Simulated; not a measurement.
# Cu2I2, PBEsol: a self-consistent calculation at fixed positions

Program: an electronic-structure code (development build), plane waves with its own PAW datasets. The cell is strained, with displaced atoms. It was generated, and needn't be a real material.

## Input

Lengths are in Å, energies in eV and positions fractional. Keys for the starting density, mixing and convergence are left out.

```yaml
crystal:
  lattice:
    - [-2.976047, -0.03077, 2.902287]
    - [3.11465, -0.043597, 3.04089]
    - [-0.012827, 5.98086, -0.074367]
  atoms:
    - { symbol: Cu, position: [0.025861, 0.944816, 0.986758] }
    - { symbol: Cu, position: [0.561732, 0.531042, 0.529343] }
    - { symbol: I, position: [0.00597, 0.532499, 0.234523] }
    - { symbol: I, position: [0.505671, 0.975696, 0.761139] }
kpoints:
  mp_grid: { grid: [4, 4, 3], shift: [0.0, 0.0, 0.0] }
magnetization:
  spin_polarized: false
scf:
  occupations: { method: fermi_dirac }
  lower_state_search: "off"
hamiltonian:
  pseudopotentials: { kind: paw }
  xc: pbesol
basis:
  ecutwfc: 420
```

## Result

- Free energy: -28042.0521 eV per cell, -7010.5130 eV per atom (its zero depends on the PAW datasets)
- Energy extrapolated to zero smearing: -28042.0519 eV per cell
- Valence electrons: 72
- k-points at the start of the run: 26
- Spin: not polarised

Electrons near each atom are the smooth valence density's integral over a sphere (radii in Å: Cu 1.40, I 1.40). The spheres may overlap, only waves up to 11 Å⁻¹ are summed, and the values aren't ionic charges.

| Atom | Electrons |
|---|---|
| Cu 1 | 18.75 |
| Cu 2 | 18.51 |
| I 3 | 15.18 |
| I 4 | 15.25 |

Long-wave Fourier components of the smooth valence density, as its integral over the cell times exp(-iG·r), in electrons:

| h k l | d, Å | Re | Im |
|---|---|---|---|
| 0 0 1 | 5.979 | 2.68 | 4.68 |
| 0 1 0 | 4.351 | -0.57 | 13.5 |
| 1 0 0 | 4.155 | 1.02 | 3.52 |
| 0 1 -1 | 3.553 | 29.7 | -18.3 |
| 0 1 1 | 3.484 | 28.7 | 23.3 |
| 1 0 -1 | 3.437 | 31.2 | 15.5 |
| 1 0 1 | 3.389 | 27.6 | -31.6 |
| 1 -1 0 | 3.043 | 7.07 | -9.75 |
| 0 0 2 | 2.990 | 8.07 | -3.38 |
| 1 1 0 | 2.969 | 6.70 | -4.12 |
| 1 -1 1 | 2.716 | -5.05 | -0.67 |
| 1 -1 -1 | 2.708 | -0.65 | -7.73 |
| 1 1 -1 | 2.686 | -3.71 | 7.14 |
| 1 1 1 | 2.633 | 5.08 | 13.1 |

This state isn't known to be the ground state.
